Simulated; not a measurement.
# Gd4Mn4Si4, r2SCAN: a self-consistent calculation at fixed positions

Program: an electronic-structure code (development build), plane waves with its own PAW datasets. The cell matches entry 1521339 of the Crystallography Open Database, at 1.018 times its volume per atom.

## Input

Lengths are in Å, energies in eV and positions fractional. Keys for the starting density, mixing and convergence are left out.

```yaml
crystal:
  lattice:
    - [4.0404771, 4.0404771, 0.0]
    - [4.0404771, -4.0404771, 0.0]
    - [0.0, 0.0, 7.20363945]
  atoms:
    - { symbol: Gd, position: [0.25, 0.0, 0.661], spin: 7.0 }
    - { symbol: Gd, position: [0.75, 0.5, 0.661], spin: -7.0 }
    - { symbol: Gd, position: [0.25, 0.5, 0.339], spin: 7.0 }
    - { symbol: Gd, position: [0.75, 0.0, 0.339], spin: -7.0 }
    - { symbol: Mn, position: [0.0, 0.75, 0.0], spin: 4.5 }
    - { symbol: Mn, position: [0.5, 0.25, 0.0], spin: -4.5 }
    - { symbol: Mn, position: [0.0, 0.25, 0.0], spin: 4.5 }
    - { symbol: Mn, position: [0.5, 0.75, 0.0], spin: -4.5 }
    - { symbol: Si, position: [0.25, 0.0, 0.22] }
    - { symbol: Si, position: [0.75, 0.5, 0.22] }
    - { symbol: Si, position: [0.25, 0.5, 0.78] }
    - { symbol: Si, position: [0.75, 0.0, 0.78] }
kpoints:
  mp_grid: { grid: [3, 3, 3], shift: [0.0, 0.0, 0.0] }
magnetization:
  spin_polarized: true
scf:
  occupations: { method: tetrahedron }
hamiltonian:
  pseudopotentials: { kind: paw }
  xc: r2scan
basis:
  ecutwfc: 500
```

## Result

- Free energy: -55565.0399 eV per cell, -4630.4200 eV per atom (its zero depends on the PAW datasets)
- Valence electrons: 148
- k-points at the start of the run: 14 (the crystal's symmetry wasn't imposed)
- Spin: collinear
- Total spin moment of the cell: about 31.6 μB

Electrons near each atom are the smooth valence density's integral over a sphere (radii in Å: Gd 1.40, Mn 1.40, Si 1.40). The spheres may overlap, only waves up to 11 Å⁻¹ are summed, and the values aren't ionic charges. The spin moments are the program's own, from other spheres that don't overlap.

| Atom | Electrons | Spin moment, μB |
|---|---|---|
| Gd 1 | 15.74 | 7.29 |
| Gd 2 | 15.74 | 7.29 |
| Gd 3 | 15.74 | 7.29 |
| Gd 4 | 15.74 | 7.29 |
| Mn 5 | 14.39 | -3.52 |
| Mn 6 | 14.39 | -3.52 |
| Mn 7 | 14.36 | 3.69 |
| Mn 8 | 14.36 | 3.69 |
| Si 9 | 3.53 | -0.06 |
| Si 10 | 3.53 | -0.06 |
| Si 11 | 3.53 | -0.06 |
| Si 12 | 3.53 | -0.06 |

Long-wave Fourier components of the smooth valence density, as its integral over the cell times exp(-iG·r), in electrons:

| h k l | d, Å | Re | Im |
|---|---|---|---|
| 0 0 1 | 7.204 | 24.2 | 0.00 |
| 1 1 0 | 4.040 | 0.00 | 0.04 |
| 1 -1 0 | 4.040 | 0.00 | -0.04 |
| 0 0 2 | 3.602 | 18.2 | 0.00 |
| 1 1 1 | 3.524 | 33.4 | 0.12 |
| 1 1 -1 | 3.524 | -33.4 | 0.12 |
| 1 -1 1 | 3.524 | 33.4 | -0.12 |
| 1 -1 -1 | 3.524 | -33.4 | -0.12 |
| 0 2 0 | 2.857 | 3.25 | 0.00 |
| 2 0 0 | 2.857 | -3.25 | 0.00 |
| 1 1 2 | 2.689 | -34.8 | -0.03 |
| 1 1 -2 | 2.689 | 34.8 | -0.03 |
| 1 -1 2 | 2.689 | -34.8 | 0.03 |
| 1 -1 -2 | 2.689 | 34.8 | 0.03 |

This state isn't known to be the ground state.
